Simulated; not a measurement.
# Pd4Sb4In4, PBE with spin-orbit coupling: a self-consistent calculation at fixed positions

Program: an electronic-structure code (development build), plane waves with its own PAW datasets. The cell is a known structure type with other elements put in, then strained and with its atoms displaced. It was generated, and needn't be a real material.

## Input

Lengths are in Å, energies in eV and positions fractional. Keys for the starting density, mixing and convergence are left out.

```yaml
crystal:
  lattice:
    - [6.463343, 0.035486, 0.146193]
    - [0.035486, 6.274482, 0.114368]
    - [0.146193, 0.114368, 6.28483]
  atoms:
    - { symbol: Pd, position: [0.984194, 0.002497, 0.988881] }
    - { symbol: Pd, position: [0.491718, 0.982868, 0.507365] }
    - { symbol: Pd, position: [0.478492, 0.512984, 0.011965] }
    - { symbol: Pd, position: [0.006348, 0.4938, 0.496573] }
    - { symbol: Sb, position: [0.62356, 0.621691, 0.616243] }
    - { symbol: Sb, position: [0.859418, 0.373062, 0.119712] }
    - { symbol: Sb, position: [0.126803, 0.8691, 0.362799] }
    - { symbol: Sb, position: [0.379527, 0.109906, 0.893618] }
    - { symbol: In, position: [0.372725, 0.367703, 0.362633] }
    - { symbol: In, position: [0.138114, 0.637969, 0.883605] }
    - { symbol: In, position: [0.879187, 0.121271, 0.609261] }
    - { symbol: In, position: [0.625595, 0.862396, 0.138488] }
kpoints:
  mp_grid: { grid: [3, 3, 3], shift: [0.5, 0.0, 0.5] }
magnetization:
  noncollinear: true
  spin_orbit: true
scf:
  occupations: { method: fermi_dirac }
hamiltonian:
  pseudopotentials: { kind: paw_fr }
  xc: pbe
basis:
  ecutwfc: 420
```

## Result

- Free energy: -76247.0493 eV per cell, -6353.9208 eV per atom (its zero depends on the PAW datasets)
- Energy extrapolated to zero smearing: -76246.9534 eV per cell
- Valence electrons: 184
- k-points at the start of the run: 14
- Spin: spinor wavefunctions, with every site's spin moment under 0.01 μB

Electrons near each atom are the smooth valence density's integral over a sphere (radii in Å: Pd 1.40, Sb 1.40, In 1.40). The spheres may overlap, only waves up to 11 Å⁻¹ are summed, and the values aren't ionic charges.

| Atom | Electrons |
|---|---|
| Pd 1 | 17.59 |
| Pd 2 | 17.59 |
| Pd 3 | 17.66 |
| Pd 4 | 17.54 |
| Sb 5 | 13.20 |
| Sb 6 | 13.15 |
| Sb 7 | 13.20 |
| Sb 8 | 13.16 |
| In 9 | 11.66 |
| In 10 | 11.62 |
| In 11 | 11.61 |
| In 12 | 11.67 |

Long-wave Fourier components of the smooth valence density, as its integral over the cell times exp(-iG·r), in electrons:

| h k l | d, Å | Re | Im |
|---|---|---|---|
| 1 0 0 | 6.458 | -1.65 | -2.06 |
| 0 0 1 | 6.277 | 1.09 | -4.19 |
| 0 1 0 | 6.271 | 0.95 | 4.16 |
| 1 0 1 | 4.607 | -1.31 | -2.50 |
| 1 1 0 | 4.521 | 2.78 | -4.80 |
| 0 1 1 | 4.519 | 0.01 | 0.37 |
| 1 -1 0 | 4.477 | -0.98 | 2.29 |
| 1 0 -1 | 4.402 | -0.91 | -0.07 |
| 0 1 -1 | 4.359 | 0.96 | -5.65 |
| 1 1 1 | 3.774 | 29.2 | 2.35 |
| 1 -1 1 | 3.655 | 23.9 | 0.02 |
| 1 -1 -1 | 3.635 | 25.7 | -0.45 |
| 1 1 -1 | 3.572 | 26.5 | 5.18 |
| 2 0 0 | 3.229 | 46.1 | 5.93 |

This state isn't known to be the ground state.
